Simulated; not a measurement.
# Cs2O4H6, a composed functional: a self-consistent calculation at fixed positions

Program: an electronic-structure code (development build), plane waves with its own PAW datasets. The cell is disordered. It was generated, and needn't be a real material.

## Input

Lengths are in Å, energies in eV and positions fractional. Keys for the starting density, mixing and convergence are left out.

```yaml
crystal:
  lattice:
    - [5.158992, 0.62695, 0.55285]
    - [-0.994642, 5.203583, -0.360196]
    - [0.218595, -0.133706, 5.505679]
  atoms:
    - { symbol: Cs, position: [0.85372, 0.455043, 0.301178] }
    - { symbol: Cs, position: [0.123701, 0.01308, 0.719596] }
    - { symbol: O, position: [0.183705, 0.533255, 0.858745] }
    - { symbol: O, position: [0.631056, 0.684783, 0.950696] }
    - { symbol: O, position: [0.48432, 0.422973, 0.813215] }
    - { symbol: O, position: [0.509204, 0.191114, 0.008833] }
    - { symbol: H, position: [0.504009, 0.000718, 0.191834] }
    - { symbol: H, position: [0.584212, 0.94993, 0.387816] }
    - { symbol: H, position: [0.631093, 0.954001, 0.901802] }
    - { symbol: H, position: [0.356714, 0.400201, 0.285703] }
    - { symbol: H, position: [0.71121, 0.27225, 0.805438] }
    - { symbol: H, position: [0.544633, 0.789572, 0.740469] }
kpoints:
  mp_grid: { grid: [4, 4, 4], shift: [0.0, 0.0, 0.5] }
magnetization:
  spin_polarized: false
scf:
  occupations: { method: cold, width: 0.1346 }
  lower_state_search: "off"
hamiltonian:
  pseudopotentials: { kind: paw }
  xc: { exchange: rpw86, correlation: pbe }
basis:
  ecutwfc: 420
```

## Result

- Free energy: -13823.5735 eV per cell, -1151.9645 eV per atom (its zero depends on the PAW datasets)
- Energy extrapolated to zero smearing: -13823.5735 eV per cell
- Valence electrons: 48
- k-points at the start of the run: 32
- Spin: not polarised

Electrons near each atom are the smooth valence density's integral over a sphere (radii in Å: Cs 1.40, O 0.95, H 0.66). The spheres may overlap, only waves up to 11 Å⁻¹ are summed, and the values aren't ionic charges.

| Atom | Electrons |
|---|---|
| Cs 1 | 6.72 |
| Cs 2 | 6.74 |
| O 3 | 5.42 |
| O 4 | 5.44 |
| O 5 | 5.43 |
| O 6 | 5.50 |
| H 7 | 0.53 |
| H 8 | 0.59 |
| H 9 | 0.57 |
| H 10 | 0.53 |
| H 11 | 0.54 |
| H 12 | 0.51 |

Long-wave Fourier components of the smooth valence density, as its integral over the cell times exp(-iG·r), in electrons:

| h k l | d, Å | Re | Im |
|---|---|---|---|
| 0 0 1 | 5.434 | 13.4 | 10.6 |
| 0 1 0 | 5.274 | -8.42 | -3.64 |
| 1 0 0 | 5.164 | -7.94 | 0.57 |
| 1 0 1 | 4.026 | -2.02 | -1.81 |
| 0 1 -1 | 3.966 | -2.40 | -0.34 |
| 1 -1 0 | 3.808 | 2.43 | -4.11 |
| 0 1 1 | 3.626 | -5.51 | -0.65 |
| 1 1 0 | 3.581 | -1.10 | 1.56 |
| 1 0 -1 | 3.513 | -16.7 | 2.81 |
| 1 -1 1 | 3.392 | 0.14 | 8.39 |
| 1 1 1 | 3.037 | -5.68 | 11.4 |
| 1 1 -1 | 2.946 | 1.28 | -0.60 |
| 1 -1 -1 | 2.902 | 3.55 | -6.88 |
| 0 0 2 | 2.717 | -1.83 | 10.4 |

This state isn't known to be the ground state.
